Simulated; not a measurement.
# Fe2SnTi, a composed functional: a self-consistent calculation at fixed positions

Program: an electronic-structure code (development build), plane waves with its own PAW datasets. The cell matches entry 1522218 of the Crystallography Open Database, at 0.990 times its volume per atom.

## Input

Lengths are in Å, energies in eV and positions fractional. Keys for the starting density, mixing and convergence are left out.

```yaml
crystal:
  lattice:
    - [0.0, 3.026912, 3.026912]
    - [3.026912, 0.0, 3.026912]
    - [3.026912, 3.026912, 0.0]
  atoms:
    - { symbol: Fe, position: [0.25, 0.25, 0.25], spin: 4.0 }
    - { symbol: Fe, position: [0.75, 0.75, 0.75], spin: 4.0 }
    - { symbol: Sn, position: [0.0, 0.0, 0.0] }
    - { symbol: Ti, position: [0.5, 0.5, 0.5], spin: 1.0 }
kpoints:
  mp_grid: { grid: [5, 5, 5], shift: [0, 0, 0] }
magnetization:
  spin_polarized: true
scf:
  occupations: { method: fermi_dirac, width: 0.0154 }
hamiltonian:
  pseudopotentials: { kind: paw }
  xc: { preset: r2scan0, exx: 0.132 }
basis:
  ecutwfc: 500
```

## Result

- Free energy: -17511.6541 eV per cell, -4377.9135 eV per atom (its zero depends on the PAW datasets)
- Energy extrapolated to zero smearing: -17511.6541 eV per cell
- Valence electrons: 58
- k-points at the start of the run: 10
- Spin: collinear
- Total spin moment of the cell: about 4.0 μB

Electrons near each atom are the smooth valence density's integral over a sphere (radii in Å: Fe 1.40, Sn 1.40, Ti 1.40). The spheres may overlap, only waves up to 11 Å⁻¹ are summed, and the values aren't ionic charges. The spin moments are the program's own, from other spheres that don't overlap.

| Atom | Electrons | Spin moment, μB |
|---|---|---|
| Fe 1 | 15.88 | 2.76 |
| Fe 2 | 15.88 | 2.76 |
| Sn 3 | 12.76 | 0.00 |
| Ti 4 | 11.19 | -1.00 |

Long-wave Fourier components of the smooth valence density, as its integral over the cell times exp(-iG·r), in electrons:

| h k l | d, Å | Re | Im |
|---|---|---|---|
| 0 0 1 | 3.495 | 1.05 | 0.00 |
| 0 1 0 | 3.495 | 1.05 | 0.00 |
| 1 0 0 | 3.495 | 1.06 | 0.00 |
| 1 1 1 | 3.495 | 1.05 | 0.00 |
| 0 1 1 | 3.027 | -7.43 | 0.00 |
| 1 0 1 | 3.027 | -7.43 | 0.00 |
| 1 1 0 | 3.027 | -7.43 | 0.00 |
| 1 2 1 | 2.140 | 28.8 | 0.00 |
| 2 1 1 | 2.140 | 28.7 | 0.00 |
| 0 1 -1 | 2.140 | 28.8 | 0.00 |
| 1 0 -1 | 2.140 | 28.7 | 0.00 |
| 1 1 2 | 2.140 | 28.8 | 0.00 |
| 1 -1 0 | 2.140 | 28.7 | 0.00 |
| 0 1 2 | 1.825 | 0.37 | 0.00 |

This state isn't known to be the ground state.
